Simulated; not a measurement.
# Cu4AgHo, r2SCANh: a self-consistent calculation at fixed positions

Program: an electronic-structure code (development build), plane waves with its own PAW datasets. The cell is a known structure type with other elements put in, at an estimated volume. It was generated, and needn't be a real material.

## Input

Lengths are in Å, energies in eV and positions fractional. Keys for the starting density, mixing and convergence are left out.

```yaml
crystal:
  lattice:
    - [0.0, 3.53606, 3.53606]
    - [3.53606, 0.0, 3.53606]
    - [3.53606, 3.53606, 0.0]
  atoms:
    - { symbol: Cu, position: [0.37423, 0.37423, 0.37423] }
    - { symbol: Cu, position: [0.87731, 0.37423, 0.37423] }
    - { symbol: Cu, position: [0.37423, 0.37423, 0.87731] }
    - { symbol: Cu, position: [0.37423, 0.87731, 0.37423] }
    - { symbol: Ag, position: [0.0, 0.0, 0.0] }
    - { symbol: Ho, position: [0.75, 0.75, 0.75] }
kpoints:
  mp_grid: { grid: [3, 3, 3], shift: [0, 0, 0] }
magnetization:
  spin_polarized: false
scf:
  occupations: { method: fermi_dirac }
hamiltonian:
  pseudopotentials: { kind: paw }
  xc: r2scanh
basis:
  ecutwfc: 500
```

## Result

The hybrid ran on the mesh above. Its free energy and density were then corrected to a 5×5×5 mesh, by adding the change that an r2SCAN run showed between the two meshes.

- Free energy: -45451.1587 eV per cell, -7575.1931 eV per atom (its zero depends on the PAW datasets)
- Valence electrons: 116
- Spin: not polarised

Electrons near each atom are the smooth valence density's integral over a sphere (radii in Å: Cu 1.40, Ag 1.40, Ho 1.40). The spheres may overlap, only waves up to 11 Å⁻¹ are summed, and the values aren't ionic charges.

| Atom | Electrons |
|---|---|
| Cu 1 | 18.76 |
| Cu 2 | 18.76 |
| Cu 3 | 18.77 |
| Cu 4 | 18.77 |
| Ag 5 | 17.99 |
| Ho 6 | 18.78 |

Long-wave Fourier components of the smooth valence density, as its integral over the cell times exp(-iG·r), in electrons:

| h k l | d, Å | Re | Im |
|---|---|---|---|
| 0 1 0 | 4.083 | -7.69 | -7.36 |
| 1 0 0 | 4.083 | -7.70 | -7.38 |
| 1 1 1 | 4.083 | -7.70 | 7.38 |
| 0 0 1 | 4.083 | -7.69 | -7.36 |
| 1 1 0 | 3.536 | -1.45 | 0.00 |
| 0 1 1 | 3.536 | -1.48 | 0.01 |
| 1 0 1 | 3.536 | -1.45 | 0.00 |
| 1 -1 0 | 2.500 | 22.5 | -0.01 |
| 0 1 -1 | 2.500 | 22.6 | 0.00 |
| 1 0 -1 | 2.500 | 22.5 | -0.01 |
| 1 2 1 | 2.500 | 22.5 | 0.01 |
| 2 1 1 | 2.500 | 22.6 | 0.00 |
| 1 1 2 | 2.500 | 22.5 | 0.01 |
| 1 2 0 | 2.132 | 26.0 | -26.9 |

This state isn't known to be the ground state.
